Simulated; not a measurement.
# Th4Se8, PBE: a self-consistent calculation at fixed positions

Program: an electronic-structure code (development build), plane waves with its own PAW datasets. The cell is strained, with displaced atoms. It was generated, and needn't be a real material.

## Input

Lengths are in Å, energies in eV and positions fractional. Keys for the starting density, mixing and convergence are left out.

```yaml
crystal:
  lattice:
    - [9.275115, -0.029747, 0.051002]
    - [-0.024975, 7.77602, 0.044522]
    - [0.024871, 0.025859, 4.509208]
  atoms:
    - { symbol: Th, position: [0.11934, 0.211046, 0.293777] }
    - { symbol: Th, position: [0.830911, 0.701562, 0.777435] }
    - { symbol: Th, position: [0.627584, 0.248449, 0.70192] }
    - { symbol: Th, position: [0.382268, 0.718523, 0.218419] }
    - { symbol: Se, position: [0.104502, 0.878989, 0.331129] }
    - { symbol: Se, position: [0.91489, 0.123775, 0.782907] }
    - { symbol: Se, position: [0.535879, 0.615705, 0.712542] }
    - { symbol: Se, position: [0.40266, 0.366674, 0.220887] }
    - { symbol: Se, position: [0.822337, 0.463372, 0.236797] }
    - { symbol: Se, position: [0.144736, 0.57173, 0.754903] }
    - { symbol: Se, position: [0.311723, 0.016218, 0.726284] }
    - { symbol: Se, position: [0.656505, 0.970562, 0.245465] }
kpoints:
  mp_grid: { grid: [2, 3, 4], shift: [0.0, 0.0, 0.5] }
magnetization:
  spin_polarized: false
scf:
  occupations: { method: fermi_dirac }
  lower_state_search: "off"
hamiltonian:
  pseudopotentials: { kind: paw }
  xc: pbe
basis:
  ecutwfc: 420
```

## Result

- Free energy: -96704.5829 eV per cell, -8058.7152 eV per atom (its zero depends on the PAW datasets)
- Energy extrapolated to zero smearing: -96704.5355 eV per cell
- Valence electrons: 176
- k-points at the start of the run: 12
- Spin: not polarised

Electrons near each atom are the smooth valence density's integral over a sphere (radii in Å: Th 1.40, Se 1.40). The spheres may overlap, only waves up to 11 Å⁻¹ are summed, and the values aren't ionic charges.

| Atom | Electrons |
|---|---|
| Th 1 | 8.55 |
| Th 2 | 8.45 |
| Th 3 | 8.43 |
| Th 4 | 8.56 |
| Se 5 | 15.22 |
| Se 6 | 15.13 |
| Se 7 | 15.35 |
| Se 8 | 15.21 |
| Se 9 | 15.12 |
| Se 10 | 14.96 |
| Se 11 | 14.98 |
| Se 12 | 15.01 |

Long-wave Fourier components of the smooth valence density, as the integral over the cell of the density times exp(-iG·r), in electrons:

| h k l | d, Å | Re | Im |
|---|---|---|---|
| 1 0 0 | 9.274 | -2.52 | -4.32 |
| 0 1 0 | 7.776 | -0.46 | 2.63 |
| 1 -1 0 | 5.978 | 3.26 | -2.02 |
| 1 1 0 | 5.939 | 15.8 | -6.55 |
| 2 0 0 | 4.637 | -2.49 | -0.92 |
| 0 0 1 | 4.509 | -5.90 | 1.09 |
| 1 0 1 | 4.073 | 2.43 | 9.50 |
| 1 0 -1 | 4.037 | -4.05 | 2.07 |
| 2 -1 0 | 3.994 | -24.5 | -10.5 |
| 2 1 0 | 3.971 | 10.2 | -10.2 |
| 0 1 1 | 3.920 | -11.4 | -5.25 |
| 0 2 0 | 3.888 | 23.3 | -10.8 |
| 0 1 -1 | 3.881 | -0.23 | -3.03 |
| 1 1 1 | 3.619 | 4.14 | 10.4 |

This state isn't known to be the ground state.
